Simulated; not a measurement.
# Ru4Ge4, PBE: a self-consistent calculation at fixed positions

Program: an electronic-structure code (development build), plane waves with its own PAW datasets. The cell is a known structure type with other elements put in, then strained and with its atoms displaced. It was generated, and needn't be a real material.

## Input

Lengths are in Å, energies in eV and positions fractional. Keys for the starting density, mixing and convergence are left out.

```yaml
crystal:
  lattice:
    - [6.336142, -0.002813, 0.022699]
    - [-0.002474, 5.848857, -0.027941]
    - [0.011384, -0.015931, 3.159467]
  atoms:
    - { symbol: Ru, position: [0.185231, 0.005163, 0.210793] }
    - { symbol: Ru, position: [0.791273, 0.989087, 0.762028] }
    - { symbol: Ru, position: [0.712813, 0.531746, 0.782208] }
    - { symbol: Ru, position: [0.26921, 0.508181, 0.247776] }
    - { symbol: Ge, position: [0.583022, 0.199583, 0.265136] }
    - { symbol: Ge, position: [0.404418, 0.851235, 0.719122] }
    - { symbol: Ge, position: [0.053913, 0.329121, 0.747531] }
    - { symbol: Ge, position: [0.941774, 0.714805, 0.258746] }
kpoints:
  mp_grid: { grid: [3, 3, 6], shift: [0.5, 0.5, 0.0] }
magnetization:
  spin_polarized: false
scf:
  occupations: { method: fermi_dirac }
  lower_state_search: "off"
hamiltonian:
  pseudopotentials: { kind: paw }
  xc: pbe
basis:
  ecutwfc: 420
```

## Result

- Free energy: -40694.5407 eV per cell, -5086.8176 eV per atom (its zero depends on the PAW datasets)
- Energy extrapolated to zero smearing: -40694.4550 eV per cell
- Valence electrons: 120
- k-points at the start of the run: 28
- Spin: not polarised

Electrons near each atom are the smooth valence density's integral over a sphere (radii in Å: Ru 1.40, Ge 1.40). The spheres may overlap, only waves up to 11 Å⁻¹ are summed, and the values aren't ionic charges.

| Atom | Electrons |
|---|---|
| Ru 1 | 15.60 |
| Ru 2 | 15.51 |
| Ru 3 | 15.36 |
| Ru 4 | 15.39 |
| Ge 5 | 13.31 |
| Ge 6 | 13.54 |
| Ge 7 | 13.57 |
| Ge 8 | 13.87 |

Long-wave Fourier components of the smooth valence density, as the integral over the cell of the density times exp(-iG·r), in electrons:

| h k l | d, Å | Re | Im |
|---|---|---|---|
| 1 0 0 | 6.336 | 6.61 | -0.14 |
| 0 1 0 | 5.849 | 2.83 | 3.38 |
| 1 -1 0 | 4.299 | -4.15 | -2.29 |
| 1 1 0 | 4.296 | -3.52 | 2.08 |
| 2 0 0 | 3.168 | -11.1 | -3.42 |
| 0 0 1 | 3.159 | 1.87 | -0.08 |
| 0 2 0 | 2.924 | 12.7 | 3.50 |
| 1 0 1 | 2.836 | -16.3 | -0.86 |
| 1 0 -1 | 2.819 | 20.7 | 2.30 |
| 0 1 -1 | 2.791 | 0.88 | -1.33 |
| 2 -1 0 | 2.787 | 26.4 | 7.50 |
| 2 1 0 | 2.785 | -24.2 | 0.06 |
| 0 1 1 | 2.768 | -1.19 | 0.08 |
| 1 -2 0 | 2.656 | -13.2 | -5.84 |

This state isn't known to be the ground state.
